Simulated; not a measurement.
# H3O4In2SrSnGa, a composed functional: a self-consistent calculation at fixed positions

Program: an electronic-structure code (development build), plane waves with its own PAW datasets. The cell is a stack of two films. It was generated, and needn't be a real material.

## Input

Lengths are in Å, energies in eV and positions fractional. Keys for the starting density, mixing and convergence are left out.

```yaml
crystal:
  lattice:
    - [4.370561, 0.027257, 0.069798]
    - [0.031502, 5.153393, 0.033314]
    - [0.125259, 0.05173, 8.142595]
  atoms:
    - { symbol: H, position: [0.392398, 0.445603, 0.099176] }
    - { symbol: H, position: [0.965344, 0.945357, 0.305146] }
    - { symbol: O, position: [0.200677, 0.329137, 0.102059] }
    - { symbol: O, position: [0.159543, 0.831431, 0.308151] }
    - { symbol: O, position: [0.653825, 0.602153, 0.103206] }
    - { symbol: O, position: [0.70543, 0.106687, 0.307632] }
    - { symbol: In, position: [0.445611, 0.965143, 0.104212] }
    - { symbol: In, position: [0.920007, 0.46575, 0.306273] }
    - { symbol: Sr, position: [0.171122, 0.234927, 0.555902] }
    - { symbol: Sn, position: [0.673909, 0.69316, 0.710617] }
    - { symbol: H, position: [0.172041, 0.167896, 0.871173] }
    - { symbol: Ga, position: [0.17531, 0.848605, 0.87494] }
kpoints:
  mp_grid: { grid: [4, 4, 3], shift: [0.0, 0.0, 0.0] }
magnetization:
  spin_polarized: false
scf:
  occupations: { method: gaussian, width: 0.0383 }
  lower_state_search: "off"
hamiltonian:
  pseudopotentials: { kind: paw }
  xc: { exchange: r2scan, correlation: pbe }
basis:
  ecutwfc: 500
```

## Result

- Free energy: -26924.9581 eV per cell, -2243.7465 eV per atom (its zero depends on the PAW datasets)
- Energy extrapolated to zero smearing: -26924.9579 eV per cell
- Valence electrons: 90
- k-points at the start of the run: 26
- Spin: not polarised

Electrons near each atom are the smooth valence density's integral over a sphere (radii in Å: H 0.66, O 0.95, In 1.40, Sr 1.40, Sn 1.40, Ga 1.40). The spheres may overlap, only waves up to 11 Å⁻¹ are summed, and the values aren't ionic charges.

| Atom | Electrons |
|---|---|
| H 1 | 0.98 |
| H 2 | 1.01 |
| O 3 | 5.85 |
| O 4 | 5.86 |
| O 5 | 5.70 |
| O 6 | 5.71 |
| In 7 | 11.69 |
| In 8 | 11.63 |
| Sr 9 | 8.06 |
| Sn 10 | 12.20 |
| H 11 | 0.65 |
| Ga 12 | 12.31 |

Long-wave Fourier components of the smooth valence density, as its integral over the cell times exp(-iG·r), in electrons:

| h k l | d, Å | Re | Im |
|---|---|---|---|
| 0 0 1 | 8.139 | 8.98 | -12.8 |
| 0 1 0 | 5.153 | 3.62 | 11.8 |
| 0 1 1 | 4.378 | -6.14 | 11.7 |
| 1 0 0 | 4.369 | 2.97 | -5.59 |
| 0 1 -1 | 4.329 | 20.1 | 7.66 |
| 0 0 2 | 4.069 | -14.1 | -3.76 |
| 1 0 1 | 3.900 | -6.96 | -12.2 |
| 1 0 -1 | 3.800 | -12.2 | -6.54 |
| 1 1 0 | 3.352 | -11.8 | -20.0 |
| 1 -1 0 | 3.313 | -3.47 | -8.25 |
| 0 1 2 | 3.213 | -2.00 | -5.27 |
| 0 1 -2 | 3.174 | 9.77 | -15.8 |
| 1 1 1 | 3.135 | 5.74 | 1.85 |
| 1 -1 1 | 3.085 | -2.20 | 13.2 |

This state isn't known to be the ground state.
